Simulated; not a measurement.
# AsSn6Ba2Sr, r2SCAN: a self-consistent calculation at fixed positions

Program: an electronic-structure code (development build), plane waves with its own PAW datasets. The cell is a known structure type with other elements put in, at an estimated volume. It was generated, and needn't be a real material.

## Input

Lengths are in Å, energies in eV and positions fractional. Keys for the starting density, mixing and convergence are left out.

```yaml
crystal:
  lattice:
    - [7.251835, 0.0, 0.0]
    - [3.573175, 6.310432, 0.0]
    - [3.573175, 2.08298, 5.956735]
  atoms:
    - { symbol: As, position: [0.5, 0.5, 0.5] }
    - { symbol: Sn, position: [0.7222, 0.7222, 0.2747] }
    - { symbol: Sn, position: [0.2747, 0.7222, 0.7222] }
    - { symbol: Sn, position: [0.7222, 0.2747, 0.7222] }
    - { symbol: Sn, position: [0.2778, 0.2778, 0.7253] }
    - { symbol: Sn, position: [0.2778, 0.7253, 0.2778] }
    - { symbol: Sn, position: [0.7253, 0.2778, 0.2778] }
    - { symbol: Ba, position: [0.2505, 0.2505, 0.2505] }
    - { symbol: Ba, position: [0.7495, 0.7495, 0.7495] }
    - { symbol: Sr, position: [0.0, 0.0, 0.0] }
kpoints:
  mp_grid: { grid: [3, 3, 3], shift: [0.5, 0.5, 0.5] }
magnetization:
  spin_polarized: false
scf:
  occupations: { method: methfessel_paxton, width: 0.0765 }
  lower_state_search: "off"
hamiltonian:
  pseudopotentials: { kind: paw }
  xc: r2scan
basis:
  ecutwfc: 500
```

## Result

- Free energy: -56573.8029 eV per cell, -5657.3803 eV per atom (its zero depends on the PAW datasets)
- Energy extrapolated to zero smearing: -56573.8054 eV per cell
- Valence electrons: 129
- k-points at the start of the run: 6
- Spin: not polarised

Electrons near each atom are the smooth valence density's integral over a sphere (radii in Å: As 1.40, Sn 1.40, Ba 1.40, Sr 1.40). The spheres may overlap, only waves up to 11 Å⁻¹ are summed, and the values aren't ionic charges.

| Atom | Electrons |
|---|---|
| As 1 | 15.67 |
| Sn 2 | 12.51 |
| Sn 3 | 12.51 |
| Sn 4 | 12.51 |
| Sn 5 | 12.51 |
| Sn 6 | 12.51 |
| Sn 7 | 12.51 |
| Ba 8 | 7.40 |
| Ba 9 | 7.40 |
| Sr 10 | 8.39 |

Long-wave Fourier components of the smooth valence density, as its integral over the cell times exp(-iG·r), in electrons:

| h k l | d, Å | Re | Im |
|---|---|---|---|
| 0 0 1 | 5.957 | -17.3 | 0.00 |
| 0 1 0 | 5.957 | -17.3 | 0.00 |
| 1 0 0 | 5.957 | -17.3 | 0.00 |
| 1 1 1 | 5.899 | -19.0 | 0.00 |
| 0 1 1 | 5.146 | 30.9 | 0.00 |
| 1 0 1 | 5.146 | 30.9 | 0.00 |
| 1 1 0 | 5.146 | 30.9 | 0.00 |
| 0 1 -1 | 3.652 | 9.15 | 0.00 |
| 1 0 -1 | 3.652 | 9.15 | 0.00 |
| 1 -1 0 | 3.652 | 9.15 | 0.00 |
| 1 1 2 | 3.626 | 9.56 | 0.00 |
| 1 2 1 | 3.626 | 9.56 | 0.00 |
| 2 1 1 | 3.626 | 9.56 | 0.00 |
| 1 1 -1 | 3.114 | -2.74 | 0.00 |

This state isn't known to be the ground state.
